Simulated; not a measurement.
# Rh2Li2O4, a composed functional: a self-consistent calculation at fixed positions

Program: an electronic-structure code (development build), plane waves with its own PAW datasets. The cell is strained, with displaced atoms. It was generated, and needn't be a real material.

## Input

Lengths are in Å, energies in eV and positions fractional. Keys for the starting density, mixing and convergence are left out.

```yaml
crystal:
  lattice:
    - [4.65468, 2.632713, 0.03365]
    - [-1.564477, 2.655086, -0.000665]
    - [1.578641, 0.891994, 4.662882]
  atoms:
    - { symbol: Rh, position: [0.98098, 0.995793, 0.994898] }
    - { symbol: Rh, position: [0.521292, 0.519693, 0.016941] }
    - { symbol: Li, position: [0.040895, 0.473086, 0.453084] }
    - { symbol: Li, position: [0.472392, 0.013558, 0.526097] }
    - { symbol: O, position: [0.262707, 0.469133, 0.758467] }
    - { symbol: O, position: [0.789946, 0.978784, 0.730291] }
    - { symbol: O, position: [0.240231, 0.982379, 0.271071] }
    - { symbol: O, position: [0.76144, 0.507956, 0.220436] }
kpoints:
  mp_grid: { grid: [4, 6, 4], shift: [0.5, 0.0, 0.5] }
magnetization:
  spin_polarized: false
scf:
  occupations: { method: fermi_dirac }
  lower_state_search: "off"
hamiltonian:
  pseudopotentials: { kind: paw }
  xc: { exchange: { pbe: 0.47, slater: 0.53 }, correlation: pbe }
basis:
  ecutwfc: 420
```

## Result

- Free energy: -15249.7092 eV per cell, -1906.2136 eV per atom (its zero depends on the PAW datasets)
- Energy extrapolated to zero smearing: -15249.6922 eV per cell
- Valence electrons: 64
- k-points at the start of the run: 48
- Spin: not polarised

Electrons near each atom are the smooth valence density's integral over a sphere (radii in Å: Rh 1.40, Li 1.40, O 0.95). The spheres may overlap, only waves up to 11 Å⁻¹ are summed, and the values aren't ionic charges.

| Atom | Electrons |
|---|---|
| Rh 1 | 16.65 |
| Rh 2 | 16.43 |
| Li 3 | 3.68 |
| Li 4 | 3.36 |
| O 5 | 5.58 |
| O 6 | 5.59 |
| O 7 | 5.57 |
| O 8 | 5.70 |

Long-wave Fourier components of the smooth valence density, as the integral over the cell of the density times exp(-iG·r), in electrons:

| h k l | d, Å | Re | Im |
|---|---|---|---|
| 1 0 0 | 4.971 | 1.60 | 2.27 |
| 0 0 1 | 4.651 | 22.6 | -1.19 |
| 1 0 1 | 4.270 | 0.17 | 5.99 |
| 0 1 0 | 3.081 | 0.12 | 1.59 |
| 1 0 -1 | 2.905 | -0.16 | 3.28 |
| 1 -1 0 | 2.638 | 17.9 | 0.60 |
| 2 0 1 | 2.632 | 12.0 | -0.53 |
| 1 1 0 | 2.600 | 15.0 | -0.96 |
| 0 1 -1 | 2.569 | -2.76 | -0.36 |
| 0 1 1 | 2.568 | -0.91 | 3.68 |
| 1 -1 1 | 2.516 | 6.30 | 2.35 |
| 1 0 2 | 2.487 | 2.93 | 5.48 |
| 2 0 0 | 2.486 | 5.56 | 2.03 |
| 1 1 1 | 2.482 | 5.13 | -2.02 |

This state isn't known to be the ground state.
